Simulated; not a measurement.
# O4Mo, a composed functional: a self-consistent calculation at fixed positions

Program: an electronic-structure code (development build), plane waves with its own PAW datasets. The system is an isolated atom, molecule or cluster in a periodic box.

## Input

Lengths are in Å, energies in eV and positions fractional. Keys for the starting density, mixing and convergence are left out.

```yaml
crystal:
  lattice:
    - [11.657208, 0.0, 0.0]
    - [0.0, 11.657208, 0.0]
    - [0.0, 0.0, 11.657208]
  atoms:
    - { symbol: O, position: [0.5, 0.5, 0.5] }
    - { symbol: Mo, position: [0.5, 0.661405959, 0.5], spin: 2 }
    - { symbol: O, position: [0.5, 0.661405959, 0.338594041] }
    - { symbol: O, position: [0.661405959, 0.661405959, 0.5] }
    - { symbol: O, position: [0.5, 0.661405959, 0.661405959] }
kpoints:
  mp_grid: { grid: [1, 1, 1], shift: [0.0, 0.0, 0.0] }
magnetization:
  spin_polarized: true
scf:
  occupations: { method: fermi_dirac, width: 0.0122 }
hamiltonian:
  pseudopotentials: { kind: paw }
  xc: { exchange: r2scan, correlation: pbe }
basis:
  ecutwfc: 500
```

## Result

- Free energy: -7231.6309 eV per cell, -1446.3262 eV per atom (its zero depends on the PAW datasets)
- Energy extrapolated to zero smearing: -7231.6309 eV per cell
- Valence electrons: 38
- k-points at the start of the run: 1
- Spin: collinear
- Total spin moment of the cell: about 2.0 μB

Electrons near each atom are the smooth valence density's integral over a sphere (radii in Å: O 0.95, Mo 1.40). The spheres may overlap, only waves up to 11 Å⁻¹ are summed, and the values aren't ionic charges. The spin moments are the program's own, from other spheres that don't overlap.

| Atom | Electrons | Spin moment, μB |
|---|---|---|
| O 1 | 5.41 | 0.72 |
| Mo 2 | 13.32 | -0.25 |
| O 3 | 5.51 | 0.36 |
| O 4 | 5.41 | 0.72 |
| O 5 | 5.51 | 0.36 |

Long-wave Fourier components of the smooth valence density, as its integral over the cell times exp(-iG·r), in electrons:

| h k l | d, Å | Re | Im |
|---|---|---|---|
| 0 0 1 | 11.657 | -31.0 | 0.00 |
| 0 1 0 | 11.657 | -22.4 | 26.1 |
| 1 0 0 | 11.657 | -34.0 | 5.19 |
| 0 1 1 | 8.243 | 18.7 | -20.5 |
| 0 1 -1 | 8.243 | 18.7 | -20.5 |
| 1 0 1 | 8.243 | 27.3 | -5.07 |
| 1 0 -1 | 8.243 | 27.3 | -5.07 |
| 1 1 0 | 8.243 | 16.0 | -25.6 |
| 1 -1 0 | 8.243 | 24.6 | 20.4 |
| 1 1 1 | 6.730 | -12.5 | 20.1 |
| 1 1 -1 | 6.730 | -12.5 | 20.1 |
| 1 -1 1 | 6.730 | -21.0 | -15.0 |
| 1 -1 -1 | 6.730 | -21.0 | -15.0 |
| 0 0 2 | 5.829 | 17.0 | 0.00 |

This state isn't known to be the ground state.
